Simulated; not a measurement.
# TeC4N4Cl2, CAM-B3LYP: a self-consistent calculation at fixed positions

Program: an electronic-structure code (development build), plane waves with its own PAW datasets. The system is an isolated atom, molecule or cluster in a periodic box.

## Input

Lengths are in Å, energies in eV and positions fractional. Keys for the starting density, mixing and convergence are left out.

```yaml
crystal:
  lattice:
    - [13.013068, 0.0, 0.0]
    - [0.0, 14.801919, 0.0]
    - [0.0, 0.0, 14.811321]
  atoms:
    - { symbol: Te, position: [0.504321637, 0.500057358, 0.499730953] }
    - { symbol: C, position: [0.534114955, 0.508865211, 0.354141251] }
    - { symbol: "N", position: [0.562727666, 0.508387166, 0.281894332] }
    - { symbol: C, position: [0.457558694, 0.643348883, 0.502317237] }
    - { symbol: "N", position: [0.433838929, 0.717926624, 0.508422384] }
    - { symbol: C, position: [0.464815307, 0.489146461, 0.649235767] }
    - { symbol: "N", position: [0.43875654, 0.483012948, 0.718105668] }
    - { symbol: C, position: [0.54120285, 0.352130514, 0.497269722] }
    - { symbol: "N", position: [0.568313292, 0.282073376, 0.499999389] }
    - { symbol: Cl, position: [0.679151188, 0.527853879, 0.541674875] }
    - { symbol: Cl, position: [0.320848812, 0.455109076, 0.46096519] }
kpoints:
  mp_grid: { grid: [1, 1, 1], shift: [0, 0, 0] }
magnetization:
  spin_polarized: false
scf:
  occupations: { method: gaussian, width: 0.0784 }
hamiltonian:
  pseudopotentials: { kind: paw }
  xc: cam_b3lyp
basis:
  ecutwfc: 420
```

## Result

- Free energy: -11707.9030 eV per cell, -1064.3548 eV per atom (its zero depends on the PAW datasets)
- Valence electrons: 66
- k-points at the start of the run: 1
- Spin: not polarised

Electrons near each atom are the smooth valence density's integral over a sphere (radii in Å: Te 1.40, C 1.06, N 1.02, Cl 1.28). The spheres may overlap, only waves up to 11 Å⁻¹ are summed, and the values aren't ionic charges.

| Atom | Electrons |
|---|---|
| Te 1 | 13.98 |
| C 2 | 4.71 |
| N 3 | 5.25 |
| C 4 | 4.64 |
| N 5 | 5.20 |
| C 6 | 4.90 |
| N 7 | 5.42 |
| C 8 | 4.84 |
| N 9 | 5.37 |
| Cl 10 | 6.13 |
| Cl 11 | 6.08 |

Long-wave Fourier components of the smooth valence density, as the integral over the cell of the density times exp(-iG·r), in electrons:

| h k l | d, Å | Re | Im |
|---|---|---|---|
| 0 0 1 | 14.811 | -52.6 | 0.40 |
| 0 1 0 | 14.802 | -52.7 | -1.14 |
| 1 0 0 | 13.013 | -54.1 | 0.39 |
| 0 1 1 | 10.470 | 40.1 | 0.66 |
| 0 1 -1 | 10.470 | 39.9 | 1.05 |
| 1 0 1 | 9.776 | 44.5 | -0.70 |
| 1 0 -1 | 9.776 | 40.2 | -0.03 |
| 1 1 0 | 9.773 | 45.0 | 0.20 |
| 1 -1 0 | 9.773 | 40.1 | -1.13 |
| 1 1 1 | 8.157 | -36.7 | 0.26 |
| 1 1 -1 | 8.157 | -31.5 | -0.27 |
| 1 -1 1 | 8.157 | -30.2 | 0.86 |
| 1 -1 -1 | 8.157 | -26.8 | 0.84 |
| 0 0 2 | 7.406 | 30.6 | -0.56 |

This state isn't known to be the ground state.
